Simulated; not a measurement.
# SiN2H6, a composed functional: a self-consistent calculation at fixed positions

Program: an electronic-structure code (development build), plane waves with its own PAW datasets. The system is an isolated atom, molecule or cluster in a periodic box.

## Input

Lengths are in Å, energies in eV and positions fractional. Keys for the starting density, mixing and convergence are left out.

```yaml
crystal:
  lattice:
    - [13.326044, 0.0, 0.0]
    - [0.0, 13.326044, 0.0]
    - [0.0, 0.0, 13.326044]
  atoms:
    - { symbol: Si, position: [0.5, 0.5, 0.5] }
    - { symbol: "N", position: [0.607762925, 0.5, 0.57475843] }
    - { symbol: H, position: [0.589699759, 0.5, 0.649138373] }
    - { symbol: H, position: [0.650755215, 0.438157222, 0.561128038] }
    - { symbol: H, position: [0.650755215, 0.561842778, 0.561128038] }
    - { symbol: "N", position: [0.392237075, 0.5, 0.57475843] }
    - { symbol: H, position: [0.410300241, 0.5, 0.649138373] }
    - { symbol: H, position: [0.349244785, 0.561842778, 0.561128038] }
    - { symbol: H, position: [0.349244785, 0.438157222, 0.561128038] }
kpoints:
  mp_grid: { grid: [1, 1, 1], shift: [0, 0, 0] }
magnetization:
  spin_polarized: false
scf:
  occupations: { method: gaussian, width: 0.1272 }
hamiltonian:
  pseudopotentials: { kind: paw }
  xc:
    exchange: pbe
    correlation: pbe
    exx: [{ coeff: 0.306, omega: 0.454 }, { coeff: 0.094 }]
basis:
  ecutwfc: 420
```

## Result

- Free energy: -1496.3866 eV per cell, -166.2652 eV per atom (its zero depends on the PAW datasets)
- Valence electrons: 20
- k-points at the start of the run: 1
- Spin: not polarised

Electrons near each atom are the smooth valence density's integral over a sphere (radii in Å: Si 1.40, N 1.02, H 0.66). The spheres may overlap, only waves up to 11 Å⁻¹ are summed, and the values aren't ionic charges.

| Atom | Electrons |
|---|---|
| Si 1 | 4.34 |
| N 2 | 5.64 |
| H 3 | 0.95 |
| H 4 | 0.95 |
| H 5 | 0.95 |
| N 6 | 5.64 |
| H 7 | 0.95 |
| H 8 | 0.95 |
| H 9 | 0.95 |

Long-wave Fourier components of the smooth valence density, as its integral over the cell times exp(-iG·r), in electrons:

| h k l | d, Å | Re | Im |
|---|---|---|---|
| 0 0 1 | 13.326 | -17.3 | 6.92 |
| 0 1 0 | 13.326 | -18.9 | 0.00 |
| 1 0 0 | 13.326 | -15.6 | 0.00 |
| 0 1 1 | 9.423 | 16.4 | -6.68 |
| 0 1 -1 | 9.423 | 16.4 | 6.68 |
| 1 0 1 | 9.423 | 13.5 | -5.09 |
| 1 0 -1 | 9.423 | 13.5 | 5.09 |
| 1 1 0 | 9.423 | 14.7 | 0.00 |
| 1 -1 0 | 9.423 | 14.7 | 0.00 |
| 1 1 1 | 7.694 | -12.7 | 4.94 |
| 1 1 -1 | 7.694 | -12.7 | -4.94 |
| 1 -1 1 | 7.694 | -12.7 | 4.94 |
| 1 -1 -1 | 7.694 | -12.7 | -4.94 |
| 0 0 2 | 6.663 | 10.8 | -11.0 |

This state isn't known to be the ground state.
